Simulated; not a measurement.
# B3C2Y, a composed functional: a self-consistent calculation at fixed positions

Program: an electronic-structure code (development build), plane waves with its own PAW datasets. The cell is a crystal's, with a point defect. It was generated, and needn't be a real material.

## Input

Lengths are in Å, energies in eV and positions fractional. Keys for the starting density, mixing and convergence are left out.

```yaml
crystal:
  lattice:
    - [3.354443, 0.00138, 0.0178]
    - [1.674433, -6.949291, 0.060901]
    - [-0.018982, 0.027434, -3.558744]
  atoms:
    - { symbol: B, position: [0.999033, 0.020382, 0.016284] }
    - { symbol: C, position: [0.121701, 0.77491, 0.011264] }
    - { symbol: C, position: [0.883776, 0.220864, 0.96247] }
    - { symbol: B, position: [0.265575, 0.587866, 0.999622] }
    - { symbol: B, position: [0.762417, 0.453249, 0.990438] }
    - { symbol: "Y", position: [0.637118, 0.736388, 0.481332] }
kpoints:
  mp_grid: { grid: [6, 3, 5], shift: [0.0, 0.0, 0.0] }
magnetization:
  spin_polarized: false
scf:
  occupations: { method: gaussian, width: 0.2384 }
  lower_state_search: "off"
hamiltonian:
  pseudopotentials: { kind: paw }
  xc: { exchange: b88, correlation: pbe }
basis:
  ecutwfc: 420
```

## Result

- Free energy: -4831.9989 eV per cell, -805.3331 eV per atom (its zero depends on the PAW datasets)
- Energy extrapolated to zero smearing: -4831.9779 eV per cell
- Valence electrons: 28
- k-points at the start of the run: 46
- Spin: not polarised

Electrons near each atom are the smooth valence density's integral over a sphere (radii in Å: B 1.15, C 1.06, Y 1.40). The spheres may overlap, only waves up to 11 Å⁻¹ are summed, and the values aren't ionic charges.

| Atom | Electrons |
|---|---|
| B 1 | 3.21 |
| C 2 | 4.36 |
| C 3 | 3.85 |
| B 4 | 3.78 |
| B 5 | 3.00 |
| Y 6 | 9.12 |

Long-wave Fourier components of the smooth valence density, as its integral over the cell times exp(-iG·r), in electrons:

| h k l | d, Å | Re | Im |
|---|---|---|---|
| 0 1 0 | 6.949 | -1.74 | 9.44 |
| 0 0 1 | 3.558 | 4.35 | -0.39 |
| 0 2 0 | 3.475 | -7.63 | -2.32 |
| 1 0 0 | 3.261 | 1.40 | 4.17 |
| 1 1 0 | 3.260 | 2.84 | -4.48 |
| 0 1 -1 | 3.187 | -1.35 | -5.02 |
| 0 1 1 | 3.148 | 1.44 | -5.09 |
| 1 -1 0 | 2.718 | 1.76 | 2.87 |
| 1 2 0 | 2.716 | 1.08 | -2.57 |
| 0 2 -1 | 2.505 | 2.70 | -0.29 |
| 0 2 1 | 2.467 | 2.74 | 0.16 |
| 1 1 -1 | 2.421 | 7.19 | 2.18 |
| 1 0 -1 | 2.412 | 5.94 | -3.59 |
| 1 0 1 | 2.396 | 5.76 | -2.71 |

This state isn't known to be the ground state.
